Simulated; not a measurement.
# As8Fe7SiLi8, r2SCAN: a self-consistent calculation at fixed positions

Program: an electronic-structure code (development build), plane waves with its own PAW datasets. The cell is a crystal's, with a point defect. It was generated, and needn't be a real material.

## Input

Lengths are in Å, energies in eV and positions fractional. Keys for the starting density, mixing and convergence are left out.

```yaml
crystal:
  lattice:
    - [3.68349, -0.036957, -6.243736]
    - [-0.054731, 7.46966, 0.011446]
    - [3.783496, -0.017773, 6.303403]
  atoms:
    - { symbol: As, position: [0.0139, 0.118763, 0.232036] }
    - { symbol: As, position: [0.995852, 0.622747, 0.253314] }
    - { symbol: As, position: [0.512225, 0.11107, 0.733129] }
    - { symbol: As, position: [0.512707, 0.612661, 0.747638] }
    - { symbol: As, position: [0.493957, 0.358466, 0.26164] }
    - { symbol: As, position: [0.508326, 0.872415, 0.257495] }
    - { symbol: As, position: [0.003776, 0.368163, 0.775419] }
    - { symbol: As, position: [0.981095, 0.873086, 0.751243] }
    - { symbol: Fe, position: [0.389953, 0.120906, 0.365139] }
    - { symbol: Fe, position: [0.369396, 0.608867, 0.362561] }
    - { symbol: Fe, position: [0.877207, 0.110612, 0.85401] }
    - { symbol: Fe, position: [0.873415, 0.623569, 0.884891] }
    - { symbol: Fe, position: [0.121791, 0.386704, 0.105396] }
    - { symbol: Fe, position: [0.110262, 0.872958, 0.122772] }
    - { symbol: Si, position: [0.625275, 0.368732, 0.630395] }
    - { symbol: Fe, position: [0.629987, 0.866504, 0.622166] }
    - { symbol: Li, position: [0.305467, 0.125201, 0.962146] }
    - { symbol: Li, position: [0.293496, 0.624635, 0.946555] }
    - { symbol: Li, position: [0.813307, 0.109092, 0.457379] }
    - { symbol: Li, position: [0.799321, 0.621251, 0.449239] }
    - { symbol: Li, position: [0.19912, 0.371093, 0.554435] }
    - { symbol: Li, position: [0.205134, 0.86552, 0.552411] }
    - { symbol: Li, position: [0.699186, 0.371075, 0.017237] }
    - { symbol: Li, position: [0.695341, 0.877244, 0.03669] }
kpoints:
  mp_grid: { grid: [3, 3, 3], shift: [0.0, 0.5, 0.0] }
magnetization:
  spin_polarized: false
scf:
  occupations: { method: gaussian, width: 0.0387 }
  lower_state_search: "off"
hamiltonian:
  pseudopotentials: { kind: paw }
  xc: r2scan
basis:
  ecutwfc: 500
```

## Result

- Free energy: -72602.6052 eV per cell, -3025.1085 eV per atom (its zero depends on the PAW datasets)
- Energy extrapolated to zero smearing: -72602.5998 eV per cell
- Valence electrons: 260
- k-points at the start of the run: 14
- Spin: not polarised

Electrons near each atom are the smooth valence density's integral over a sphere (radii in Å: As 1.40, Fe 1.40, Si 1.40, Li 1.40). The spheres may overlap, only waves up to 11 Å⁻¹ are summed, and the values aren't ionic charges.

| Atom | Electrons |
|---|---|
| As 1 | 14.40 |
| As 2 | 14.36 |
| As 3 | 14.51 |
| As 4 | 14.48 |
| As 5 | 14.55 |
| As 6 | 14.35 |
| As 7 | 14.61 |
| As 8 | 14.60 |
| Fe 9 | 16.19 |
| Fe 10 | 15.93 |
| Fe 11 | 16.28 |
| Fe 12 | 16.13 |
| Fe 13 | 16.20 |
| Fe 14 | 16.02 |
| Si 15 | 3.76 |
| Fe 16 | 16.17 |
| Li 17 | 2.79 |
| Li 18 | 2.77 |
| Li 19 | 2.81 |
| Li 20 | 2.83 |
| Li 21 | 2.73 |
| Li 22 | 2.74 |
| Li 23 | 2.85 |
| Li 24 | 2.84 |

Long-wave Fourier components of the smooth valence density, as the integral over the cell of the density times exp(-iG·r), in electrons:

| h k l | d, Å | Re | Im |
|---|---|---|---|
| 0 1 0 | 7.469 | 8.75 | 9.25 |
| 0 0 1 | 6.461 | 10.7 | -7.11 |
| 1 0 0 | 6.371 | 9.32 | -3.46 |
| 1 0 -1 | 6.273 | 105 | -4.97 |
| 0 1 -1 | 4.913 | -3.69 | -12.3 |
| 1 -1 0 | 4.881 | 4.23 | 12.1 |
| 0 1 1 | 4.860 | -13.1 | 0.98 |
| 1 1 0 | 4.814 | -15.5 | 7.35 |
| 1 -1 -1 | 4.811 | 14.3 | -8.75 |
| 1 1 -1 | 4.796 | 3.10 | 2.02 |
| 0 2 0 | 3.735 | 6.98 | -10.8 |
| 1 0 1 | 3.733 | 2.53 | 10.9 |
| 1 0 -2 | 3.674 | 11.6 | 5.22 |
| 2 0 -1 | 3.624 | 7.50 | -4.08 |

This state isn't known to be the ground state. Spin polarisation was switched off, and a magnetic state may lie much lower.
